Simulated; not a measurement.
# Mn2Cr4S8, PBE: a self-consistent calculation at fixed positions

Program: an electronic-structure code (development build), plane waves with its own PAW datasets. The cell matches entry 9012044 of the Crystallography Open Database, at 0.973 times its volume per atom.

## Input

Lengths are in Å, energies in eV and positions fractional. Keys for the starting density, mixing and convergence are left out.

```yaml
crystal:
  lattice:
    - [0.0, 5.008512, 5.008512]
    - [5.008512, 0.0, 5.008512]
    - [5.008512, 5.008512, 0.0]
  atoms:
    - { symbol: Mn, position: [0.0, 0.0, 0.0] }
    - { symbol: Mn, position: [0.25, 0.25, 0.25] }
    - { symbol: Cr, position: [0.625, 0.625, 0.625] }
    - { symbol: Cr, position: [0.125, 0.625, 0.625] }
    - { symbol: Cr, position: [0.625, 0.625, 0.125] }
    - { symbol: Cr, position: [0.625, 0.125, 0.625] }
    - { symbol: S, position: [0.3863, 0.3863, 0.3863] }
    - { symbol: S, position: [0.4089, 0.8637, 0.8637] }
    - { symbol: S, position: [0.3863, 0.3863, 0.8411] }
    - { symbol: S, position: [0.8637, 0.4089, 0.8637] }
    - { symbol: S, position: [0.8411, 0.3863, 0.3863] }
    - { symbol: S, position: [0.8637, 0.8637, 0.8637] }
    - { symbol: S, position: [0.3863, 0.8411, 0.3863] }
    - { symbol: S, position: [0.8637, 0.8637, 0.4089] }
kpoints:
  mp_grid: { grid: [3, 3, 3], shift: [0.0, 0.0, 0.0] }
magnetization:
  spin_polarized: false
scf:
  occupations: { method: fermi_dirac }
  lower_state_search: "off"
hamiltonian:
  pseudopotentials: { kind: paw }
  xc: pbe
basis:
  ecutwfc: 420
```

## Result

- Free energy: -28527.8110 eV per cell, -2037.7008 eV per atom (its zero depends on the PAW datasets)
- Energy extrapolated to zero smearing: -28527.3081 eV per cell
- Valence electrons: 134
- k-points at the start of the run: 4
- Spin: not polarised

Electrons near each atom are the smooth valence density's integral over a sphere (radii in Å: Mn 1.40, Cr 1.40, S 1.32). The spheres may overlap, only waves up to 11 Å⁻¹ are summed, and the values aren't ionic charges.

| Atom | Electrons |
|---|---|
| Mn 1 | 14.37 |
| Mn 2 | 14.37 |
| Cr 3 | 13.49 |
| Cr 4 | 13.49 |
| Cr 5 | 13.49 |
| Cr 6 | 13.49 |
| S 7 | 5.43 |
| S 8 | 5.43 |
| S 9 | 5.43 |
| S 10 | 5.43 |
| S 11 | 5.43 |
| S 12 | 5.43 |
| S 13 | 5.43 |
| S 14 | 5.43 |

Long-wave Fourier components of the smooth valence density, as its integral over the cell times exp(-iG·r), in electrons:

| h k l | d, Å | Re | Im |
|---|---|---|---|
| 0 0 1 | 5.783 | -6.95 | 6.95 |
| 0 1 0 | 5.783 | -6.95 | 6.95 |
| 1 0 0 | 5.783 | -6.95 | 6.95 |
| 1 1 1 | 5.783 | -6.95 | -6.95 |
| 0 1 -1 | 3.542 | 23.1 | 0.00 |
| 1 0 -1 | 3.542 | 23.1 | 0.00 |
| 1 1 2 | 3.542 | 23.1 | 0.00 |
| 1 2 1 | 3.542 | 23.1 | 0.00 |
| 1 -1 0 | 3.542 | 23.1 | 0.00 |
| 2 1 1 | 3.542 | 23.1 | 0.00 |
| 0 1 2 | 3.020 | 23.2 | 23.2 |
| 0 2 1 | 3.020 | 23.2 | 23.2 |
| 1 0 2 | 3.020 | 23.2 | 23.2 |
| 1 1 -1 | 3.020 | 23.2 | -23.2 |

This state isn't known to be the ground state.
